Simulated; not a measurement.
# Ca4Li4Sb4, LDA with spin-orbit coupling: a self-consistent calculation at fixed positions

Program: an electronic-structure code (development build), plane waves with its own PAW datasets. The cell is a known structure type with other elements put in, at an estimated volume. It was generated, and needn't be a real material.

## Input

Lengths are in Å, energies in eV and positions fractional. Keys for the starting density, mixing and convergence are left out.

```yaml
crystal:
  lattice:
    - [7.749815, 0.0, 0.0]
    - [0.0, 4.640389, 0.0]
    - [0.0, 0.0, 8.1459]
  atoms:
    - { symbol: Ca, position: [0.0034, 0.25, 0.2909] }
    - { symbol: Ca, position: [0.4966, 0.75, 0.7909] }
    - { symbol: Ca, position: [0.5034, 0.25, 0.2091] }
    - { symbol: Ca, position: [0.9966, 0.75, 0.7091] }
    - { symbol: Li, position: [0.339, 0.75, 0.4243] }
    - { symbol: Li, position: [0.161, 0.25, 0.9243] }
    - { symbol: Li, position: [0.839, 0.75, 0.0757] }
    - { symbol: Li, position: [0.661, 0.25, 0.5757] }
    - { symbol: Sb, position: [0.2752, 0.25, 0.5927] }
    - { symbol: Sb, position: [0.2248, 0.75, 0.0927] }
    - { symbol: Sb, position: [0.7752, 0.25, 0.9073] }
    - { symbol: Sb, position: [0.7248, 0.75, 0.4073] }
kpoints:
  mp_grid: { grid: [3, 4, 3], shift: [0.0, 0.5, 0.0] }
magnetization:
  noncollinear: true
  spin_orbit: true
scf:
  occupations: { method: fermi_dirac }
hamiltonian:
  pseudopotentials: { kind: paw_fr }
  xc: lda
basis:
  ecutwfc: 420
```

## Result

- Free energy: -33261.8683 eV per cell, -2771.8224 eV per atom (its zero depends on the PAW datasets)
- Energy extrapolated to zero smearing: -33261.8663 eV per cell
- Valence electrons: 112
- k-points at the start of the run: 8
- Spin: spinor wavefunctions, with every site's spin moment under 0.01 μB

Electrons near each atom are the smooth valence density's integral over a sphere (radii in Å: Ca 1.40, Li 1.40, Sb 1.40). The spheres may overlap, only waves up to 11 Å⁻¹ are summed, and the values aren't ionic charges.

| Atom | Electrons |
|---|---|
| Ca 1 | 8.40 |
| Ca 2 | 8.40 |
| Ca 3 | 8.40 |
| Ca 4 | 8.40 |
| Li 5 | 2.76 |
| Li 6 | 2.76 |
| Li 7 | 2.76 |
| Li 8 | 2.76 |
| Sb 9 | 13.26 |
| Sb 10 | 13.26 |
| Sb 11 | 13.26 |
| Sb 12 | 13.26 |

Long-wave Fourier components of the smooth valence density, as its integral over the cell times exp(-iG·r), in electrons:

| h k l | d, Å | Re | Im |
|---|---|---|---|
| 1 0 1 | 5.615 | 3.20 | 0.00 |
| 1 0 -1 | 5.615 | 3.20 | 0.00 |
| 0 0 2 | 4.073 | -1.51 | 0.00 |
| 0 1 1 | 4.032 | 1.69 | 0.00 |
| 0 1 -1 | 4.032 | -1.69 | 0.00 |
| 2 0 0 | 3.875 | -18.0 | 0.00 |
| 1 0 2 | 3.605 | -31.5 | 0.00 |
| 1 0 -2 | 3.605 | 31.5 | 0.00 |
| 1 1 1 | 3.577 | 27.8 | 0.00 |
| 1 1 -1 | 3.577 | 27.8 | 0.00 |
| 1 -1 1 | 3.577 | -27.8 | 0.00 |
| 1 -1 -1 | 3.577 | -27.8 | 0.00 |
| 2 0 1 | 3.499 | -4.66 | 0.00 |
| 2 0 -1 | 3.499 | 4.66 | 0.00 |

This state isn't known to be the ground state.
